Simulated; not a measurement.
# In2Te4Cd2, PBE: a self-consistent calculation at fixed positions

Program: an electronic-structure code (development build), plane waves with its own PAW datasets. The cell is a known structure type with other elements put in, then strained and with its atoms displaced. It was generated, and needn't be a real material.

## Input

Lengths are in Å, energies in eV and positions fractional. Keys for the starting density, mixing and convergence are left out.

```yaml
crystal:
  lattice:
    - [-0.002766, 6.593071, 0.052301]
    - [6.442298, -0.002766, 0.042119]
    - [3.178629, 3.24407, -6.280992]
  atoms:
    - { symbol: In, position: [0.535552, 0.472224, 0.0261] }
    - { symbol: In, position: [0.238399, 0.681241, 0.517379] }
    - { symbol: Te, position: [0.345148, 0.405577, 0.772754] }
    - { symbol: Te, position: [0.631636, 0.15105, 0.230383] }
    - { symbol: Te, position: [0.877343, 0.822872, 0.765944] }
    - { symbol: Te, position: [0.114923, 0.66209, 0.220074] }
    - { symbol: Cd, position: [0.036091, 0.969719, 0.976741] }
    - { symbol: Cd, position: [0.76328, 0.226819, 0.498779] }
kpoints:
  mp_grid: { grid: [3, 3, 3], shift: [0.0, 0.0, 0.0] }
magnetization:
  spin_polarized: false
scf:
  occupations: { method: fermi_dirac }
  lower_state_search: "off"
hamiltonian:
  pseudopotentials: { kind: paw }
  xc: pbe
basis:
  ecutwfc: 420
```

## Result

- Free energy: -55622.0741 eV per cell, -6952.7593 eV per atom (its zero depends on the PAW datasets)
- Energy extrapolated to zero smearing: -55621.9981 eV per cell
- Valence electrons: 130
- k-points at the start of the run: 14
- Spin: not polarised

Electrons near each atom are the smooth valence density's integral over a sphere (radii in Å: In 1.40, Te 1.40, Cd 1.40). The spheres may overlap, only waves up to 11 Å⁻¹ are summed, and the values aren't ionic charges.

| Atom | Electrons |
|---|---|
| In 1 | 11.79 |
| In 2 | 11.64 |
| Te 3 | 14.27 |
| Te 4 | 14.34 |
| Te 5 | 14.25 |
| Te 6 | 14.31 |
| Cd 7 | 18.96 |
| Cd 8 | 18.66 |

Long-wave Fourier components of the smooth valence density, as its integral over the cell times exp(-iG·r), in electrons:

| h k l | d, Å | Re | Im |
|---|---|---|---|
| 0 0 1 | 6.327 | 7.43 | 1.97 |
| 1 0 0 | 5.885 | 12.0 | 4.42 |
| 1 0 1 | 5.809 | 10.1 | -3.95 |
| 0 1 0 | 5.771 | 0.12 | -1.05 |
| 0 1 1 | 5.711 | 0.96 | 7.73 |
| 1 -1 0 | 4.610 | -2.17 | -8.03 |
| 1 1 1 | 4.605 | 0.83 | -6.87 |
| 1 1 0 | 3.760 | 48.0 | 48.0 |
| 1 -1 -1 | 3.729 | 48.9 | -58.4 |
| 1 -1 1 | 3.723 | 39.0 | 25.3 |
| 1 1 2 | 3.688 | 47.1 | -39.1 |
| 1 0 -1 | 3.579 | 0.69 | -13.1 |
| 0 1 -1 | 3.550 | 11.3 | 10.7 |
| 1 0 2 | 3.527 | 5.42 | 10.6 |

This state isn't known to be the ground state.
